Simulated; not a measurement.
# NdSc, r2SCAN: a self-consistent calculation at fixed positions

Program: an electronic-structure code (development build), plane waves with its own PAW datasets. The cell is a known structure type with other elements put in, at an estimated volume. It was generated, and needn't be a real material.

## Input

Lengths are in Å, energies in eV and positions fractional. Keys for the starting density, mixing and convergence are left out.

```yaml
crystal:
  lattice:
    - [0.0, 2.965339, 2.965339]
    - [2.965339, 0.0, 2.965339]
    - [2.965339, 2.965339, 0.0]
  atoms:
    - { symbol: Nd, position: [0.0, 0.0, 0.0] }
    - { symbol: Sc, position: [0.5, 0.5, 0.5] }
kpoints:
  mp_grid: { grid: [5, 5, 5], shift: [0.0, 0.0, 0.0] }
magnetization:
  spin_polarized: false
scf:
  occupations: { method: fermi_dirac }
  lower_state_search: standard
hamiltonian:
  pseudopotentials: { kind: paw }
  xc: r2scan
basis:
  ecutwfc: 500
```

## Result

- Free energy: -9481.4828 eV per cell, -4740.7414 eV per atom (its zero depends on the PAW datasets)
- Energy extrapolated to zero smearing: -9481.2996 eV per cell
- Valence electrons: 25
- k-points at the start of the run: 63 (the crystal's symmetry wasn't imposed)
- Spin: not polarised

Electrons near each atom are the smooth valence density's integral over a sphere (radii in Å: Nd 1.40, Sc 1.40). The spheres may overlap, only waves up to 11 Å⁻¹ are summed, and the values aren't ionic charges.

| Atom | Electrons |
|---|---|
| Nd 1 | 11.74 |
| Sc 2 | 9.68 |

Long-wave Fourier components of the smooth valence density, as its integral over the cell times exp(-iG·r), in electrons:

| h k l | d, Å | Re | Im |
|---|---|---|---|
| 0 0 1 | 3.424 | 0.61 | 0.00 |
| 0 1 0 | 3.424 | 0.61 | 0.00 |
| 1 0 0 | 3.424 | 0.61 | 0.00 |
| 1 1 1 | 3.424 | 0.61 | 0.00 |
| 0 1 1 | 2.965 | 12.5 | 0.00 |
| 1 0 1 | 2.965 | 12.5 | 0.00 |
| 1 1 0 | 2.965 | 12.5 | 0.00 |
| 0 1 -1 | 2.097 | 7.98 | 0.00 |
| 1 0 -1 | 2.097 | 7.98 | 0.00 |
| 1 1 2 | 2.097 | 7.98 | 0.00 |
| 1 -1 0 | 2.097 | 7.98 | 0.00 |
| 1 2 1 | 2.097 | 7.98 | 0.00 |
| 2 1 1 | 2.097 | 7.98 | 0.00 |
| 0 1 2 | 1.788 | -1.21 | 0.00 |

This state isn't known to be the ground state.
